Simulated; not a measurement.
# P2SbNi2, r2SCAN: a self-consistent calculation at fixed positions

Program: an electronic-structure code (development build), plane waves with its own PAW datasets. The cell is a known structure type with other elements put in, then strained and with its atoms displaced. It was generated, and needn't be a real material.

## Input

Lengths are in Å, energies in eV and positions fractional. Keys for the starting density, mixing and convergence are left out.

```yaml
crystal:
  lattice:
    - [-0.000859, 3.984793, 0.001415]
    - [3.986846, -0.000859, -0.001476]
    - [1.994767, 1.990266, -4.7873]
  atoms:
    - { symbol: P, position: [0.387018, 0.38722, 0.214364] }
    - { symbol: P, position: [0.642713, 0.604649, 0.740319] }
    - { symbol: Sb, position: [0.987395, 0.976366, 0.033702] }
    - { symbol: Ni, position: [0.776287, 0.209941, 0.529889] }
    - { symbol: Ni, position: [0.211065, 0.716851, 0.532857] }
kpoints:
  mp_grid: { grid: [5, 5, 4], shift: [0.0, 0.0, 0.5] }
magnetization:
  spin_polarized: false
scf:
  occupations: { method: fermi_dirac }
  lower_state_search: "off"
hamiltonian:
  pseudopotentials: { kind: paw }
  xc: r2scan
basis:
  ecutwfc: 500
```

## Result

- Free energy: -19707.8330 eV per cell, -3941.5666 eV per atom (its zero depends on the PAW datasets)
- Energy extrapolated to zero smearing: -19707.7884 eV per cell
- Valence electrons: 61
- k-points at the start of the run: 50
- Spin: not polarised

Electrons near each atom are the smooth valence density's integral over a sphere (radii in Å: P 1.39, Sb 1.40, Ni 1.38). The spheres may overlap, only waves up to 11 Å⁻¹ are summed, and the values aren't ionic charges.

| Atom | Electrons |
|---|---|
| P 1 | 4.70 |
| P 2 | 5.14 |
| Sb 3 | 12.95 |
| Ni 4 | 17.90 |
| Ni 5 | 17.92 |

Long-wave Fourier components of the smooth valence density, as its integral over the cell times exp(-iG·r), in electrons:

| h k l | d, Å | Re | Im |
|---|---|---|---|
| 0 0 1 | 4.787 | -19.3 | 3.92 |
| 0 1 1 | 3.682 | 5.86 | -1.25 |
| 1 0 0 | 3.680 | 12.8 | 1.38 |
| 0 1 0 | 3.679 | 6.85 | 1.56 |
| 1 0 1 | 3.678 | 0.53 | -0.62 |
| 1 -1 0 | 2.819 | -14.0 | 3.94 |
| 1 1 1 | 2.818 | -14.7 | -1.55 |
| 0 1 2 | 2.492 | 9.51 | -1.76 |
| 1 0 -1 | 2.492 | 3.36 | 0.57 |
| 0 1 -1 | 2.491 | 7.89 | 2.38 |
| 1 0 2 | 2.490 | 12.5 | -3.90 |
| 1 -1 -1 | 2.430 | 30.7 | 1.23 |
| 1 1 2 | 2.428 | 31.0 | -4.34 |
| 1 1 0 | 2.428 | 30.2 | 8.00 |

This state isn't known to be the ground state.
